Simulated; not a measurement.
# RhGe5, PBE: a self-consistent calculation at fixed positions

Program: an electronic-structure code (development build), plane waves with its own PAW datasets. The cell is a crystal's, with a point defect. It was generated, and needn't be a real material.

## Input

Lengths are in Å, energies in eV and positions fractional. Keys for the starting density, mixing and convergence are left out.

```yaml
crystal:
  lattice:
    - [4.227946, 0.050907, 0.05319]
    - [0.050907, 4.119476, -0.049408]
    - [0.085995, -0.079879, 6.663865]
  atoms:
    - { symbol: Rh, position: [0.99604, 0.997738, 0.479641] }
    - { symbol: Ge, position: [0.53533, 0.531417, 0.006537] }
    - { symbol: Ge, position: [0.963412, 0.477196, 0.289315] }
    - { symbol: Ge, position: [0.478556, 0.057416, 0.320801] }
    - { symbol: Ge, position: [0.961764, 0.477548, 0.726972] }
    - { symbol: Ge, position: [0.59379, 0.060769, 0.677734] }
kpoints:
  mp_grid: { grid: [4, 5, 3], shift: [0.0, 0.0, 0.0] }
magnetization:
  spin_polarized: false
scf:
  occupations: { method: fermi_dirac }
  lower_state_search: "off"
hamiltonian:
  pseudopotentials: { kind: paw }
  xc: pbe
basis:
  ecutwfc: 420
```

## Result

- Free energy: -27875.4019 eV per cell, -4645.9003 eV per atom (its zero depends on the PAW datasets)
- Energy extrapolated to zero smearing: -27875.3571 eV per cell
- Valence electrons: 87
- k-points at the start of the run: 31
- Spin: not polarised

Electrons near each atom are the smooth valence density's integral over a sphere (radii in Å: Rh 1.40, Ge 1.40). The spheres may overlap, only waves up to 11 Å⁻¹ are summed, and the values aren't ionic charges.

| Atom | Electrons |
|---|---|
| Rh 1 | 17.00 |
| Ge 2 | 12.77 |
| Ge 3 | 13.08 |
| Ge 4 | 13.24 |
| Ge 5 | 13.01 |
| Ge 6 | 13.45 |

Long-wave Fourier components of the smooth valence density, as its integral over the cell times exp(-iG·r), in electrons:

| h k l | d, Å | Re | Im |
|---|---|---|---|
| 0 0 1 | 6.661 | -18.5 | -2.28 |
| 1 0 0 | 4.226 | 3.68 | 12.8 |
| 0 1 0 | 4.118 | 0.93 | -8.88 |
| 1 0 1 | 3.611 | -24.7 | -0.34 |
| 0 1 -1 | 3.541 | -27.1 | 7.25 |
| 1 0 -1 | 3.527 | -11.4 | -1.49 |
| 0 1 1 | 3.465 | -26.2 | 4.29 |
| 0 0 2 | 3.330 | -10.0 | 3.91 |
| 1 1 0 | 2.986 | -13.2 | -0.46 |
| 1 -1 0 | 2.913 | -16.6 | -4.40 |
| 1 1 1 | 2.726 | 2.97 | -5.33 |
| 1 1 -1 | 2.724 | 12.7 | -8.63 |
| 1 -1 1 | 2.704 | 4.71 | -1.65 |
| 1 0 2 | 2.649 | -0.60 | -0.17 |

This state isn't known to be the ground state.
